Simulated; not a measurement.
# Cu4Zn2Si2S8, a composed functional +U: a self-consistent calculation at fixed positions

Program: an electronic-structure code (development build), plane waves with its own PAW datasets. The cell is a slab in vacuum. It was generated, and needn't be a real material.

## Input

Lengths are in Å, energies in eV and positions fractional. Keys for the starting density, mixing and convergence are left out.

```yaml
crystal:
  lattice:
    - [9.965896, 0.0, 0.0]
    - [0.216659, 6.455561, 0.0]
    - [0.0, 0.0, 21.0606503]
  atoms:
    - { symbol: Cu, position: [0.383151, 0.178746, 0.45720945] }
    - { symbol: Cu, position: [0.588538, 0.839338, 0.57191802] }
    - { symbol: Cu, position: [0.097564, 0.183224, 0.56758768] }
    - { symbol: Cu, position: [0.876504, 0.802723, 0.46380142] }
    - { symbol: Zn, position: [0.031107, 0.327742, 0.40359628] }
    - { symbol: Zn, position: [0.514034, 0.660258, 0.40928679] }
    - { symbol: Si, position: [0.251732, 0.673938, 0.51685099] }
    - { symbol: Si, position: [0.750439, 0.328561, 0.51277604] }
    - { symbol: S, position: [0.27817, 0.383913, 0.53399299] }
    - { symbol: S, position: [0.792593, 0.643894, 0.5449361] }
    - { symbol: S, position: [0.086481, 0.70399, 0.43368043] }
    - { symbol: S, position: [0.60107, 0.334752, 0.43964715] }
    - { symbol: S, position: [0.641034, 0.170008, 0.59640373] }
    - { symbol: S, position: [0.444915, 0.827055, 0.4842394] }
    - { symbol: S, position: [0.92347, 0.16554, 0.48704383] }
    - { symbol: S, position: [0.151825, 0.77387, 0.58845558] }
kpoints:
  mp_grid: { grid: [2, 3, 1], shift: [0.5, 0.0, 0.0] }
magnetization:
  spin_polarized: false
scf:
  occupations: { method: fermi_dirac, width: 0.0227 }
hamiltonian:
  pseudopotentials: { kind: paw }
  xc: { exchange: { pbe: 0.4, rpw86: 0.6 }, correlation: pbesol }
  hubbard:
    projectors: all-electron-ortho-atomic
    sites: [{ species: Cu, l: d, u_eff: 3.55 }]
efield:
  axis: 3
  dipole_correction: true
basis:
  ecutwfc: 420
```

## Result

- Free energy: -41870.1626 eV per cell, -2616.8852 eV per atom (its zero depends on the PAW datasets)
- Energy extrapolated to zero smearing: -41870.1623 eV per cell
- Valence electrons: 156
- k-points at the start of the run: 3
- Spin: not polarised

Electrons near each atom are the smooth valence density's integral over a sphere (radii in Å: Cu 1.40, Zn 1.40, Si 1.40, S 1.32). The spheres may overlap, only waves up to 11 Å⁻¹ are summed, and the values aren't ionic charges.

| Atom | Electrons |
|---|---|
| Cu 1 | 18.38 |
| Cu 2 | 18.43 |
| Cu 3 | 18.20 |
| Cu 4 | 18.61 |
| Zn 5 | 10.94 |
| Zn 6 | 11.40 |
| Si 7 | 4.40 |
| Si 8 | 3.88 |
| S 9 | 5.63 |
| S 10 | 5.43 |
| S 11 | 5.25 |
| S 12 | 5.43 |
| S 13 | 5.19 |
| S 14 | 5.59 |
| S 15 | 5.51 |
| S 16 | 5.46 |

Eigenvalues of the Hubbard occupation matrices (for one spin):

- Cu 1 3d: 0.98 0.99 0.99 0.99 1.00
- Cu 2 3d: 0.97 0.98 0.99 0.99 0.99
- Cu 3 3d: 0.98 0.99 0.99 0.99 1.00
- Cu 4 3d: 0.97 0.98 0.99 0.99 0.99

Long-wave Fourier components of the smooth valence density, as its integral over the cell times exp(-iG·r), in electrons:

| h k l | d, Å | Re | Im |
|---|---|---|---|
| 0 0 1 | 21.061 | -142 | -1.81 |
| 0 0 2 | 10.530 | 105 | 3.36 |
| 1 0 0 | 9.960 | -1.08 | -0.75 |
| 1 0 1 | 9.004 | -0.34 | 0.08 |
| 1 0 -1 | 9.004 | 2.09 | 1.11 |
| 1 0 2 | 7.236 | 1.41 | 0.07 |
| 1 0 -2 | 7.236 | -1.94 | -0.35 |
| 0 0 3 | 7.020 | -56.7 | -4.63 |
| 0 1 0 | 6.456 | 13.6 | 1.03 |
| 0 1 1 | 6.172 | -14.4 | 9.43 |
| 0 1 -1 | 6.172 | -12.4 | -11.8 |
| 1 0 3 | 5.738 | -1.75 | 0.58 |
| 1 0 -3 | 5.738 | 0.34 | -1.77 |
| 0 1 2 | 5.504 | 14.1 | -15.5 |

This state isn't known to be the ground state.
